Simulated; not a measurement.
# Pd3Zn3Sm3, PBE: a self-consistent calculation at fixed positions

Program: an electronic-structure code (development build), plane waves with its own PAW datasets. The cell is a known structure type with other elements put in, at an estimated volume. It was generated, and needn't be a real material.

## Input

Lengths are in Å, energies in eV and positions fractional. Keys for the starting density, mixing and convergence are left out.

```yaml
crystal:
  lattice:
    - [3.565662, 6.175907, 0.0]
    - [-3.565662, 6.175907, 0.0]
    - [0.0, 0.0, 3.562923]
  atoms:
    - { symbol: Pd, position: [0.0, 0.0, 0.5] }
    - { symbol: Zn, position: [0.245, 0.755, 0.0] }
    - { symbol: Zn, position: [0.755, 0.0, 0.0] }
    - { symbol: Zn, position: [0.0, 0.245, 0.0] }
    - { symbol: Sm, position: [0.585, 0.415, 0.5] }
    - { symbol: Sm, position: [0.415, 0.0, 0.5] }
    - { symbol: Sm, position: [0.0, 0.585, 0.5] }
    - { symbol: Pd, position: [0.3333, 0.3334, 0.0] }
    - { symbol: Pd, position: [0.6667, 0.6666, 0.0] }
kpoints:
  mp_grid: { grid: [3, 3, 5], shift: [0.0, 0.0, 0.0] }
magnetization:
  spin_polarized: false
scf:
  occupations: { method: fermi_dirac }
  lower_state_search: "off"
hamiltonian:
  pseudopotentials: { kind: paw }
  xc: pbe
basis:
  ecutwfc: 420
```

## Result

- Free energy: -55600.6616 eV per cell, -6177.8513 eV per atom (its zero depends on the PAW datasets)
- Energy extrapolated to zero smearing: -55599.5733 eV per cell
- Valence electrons: 138
- k-points at the start of the run: 12
- Spin: not polarised

Electrons near each atom are the smooth valence density's integral over a sphere (radii in Å: Pd 1.40, Zn 1.40, Sm 1.40). The spheres may overlap, only waves up to 11 Å⁻¹ are summed, and the values aren't ionic charges.

| Atom | Electrons |
|---|---|
| Pd 1 | 17.62 |
| Zn 2 | 11.55 |
| Zn 3 | 11.54 |
| Zn 4 | 11.55 |
| Sm 5 | 13.95 |
| Sm 6 | 13.95 |
| Sm 7 | 13.95 |
| Pd 8 | 17.57 |
| Pd 9 | 17.57 |

Long-wave Fourier components of the smooth valence density, as its integral over the cell times exp(-iG·r), in electrons:

| h k l | d, Å | Re | Im |
|---|---|---|---|
| 0 1 0 | 6.176 | 1.83 | 0.00 |
| 1 0 0 | 6.176 | 1.84 | 0.00 |
| 1 1 0 | 6.176 | 1.84 | 0.00 |
| 1 2 0 | 3.566 | 18.2 | -1.22 |
| 1 -1 0 | 3.566 | 18.2 | -1.22 |
| 2 1 0 | 3.566 | 18.2 | 1.22 |
| 0 0 1 | 3.563 | 10.5 | 0.00 |
| 0 2 0 | 3.088 | 8.99 | 0.00 |
| 2 0 0 | 3.088 | 8.97 | 0.00 |
| 2 2 0 | 3.088 | 8.97 | 0.00 |
| 0 1 1 | 3.086 | -8.36 | 0.00 |
| 0 1 -1 | 3.086 | -8.36 | 0.00 |
| 1 0 1 | 3.086 | -8.35 | 0.00 |
| 1 0 -1 | 3.086 | -8.35 | 0.00 |

This state isn't known to be the ground state.
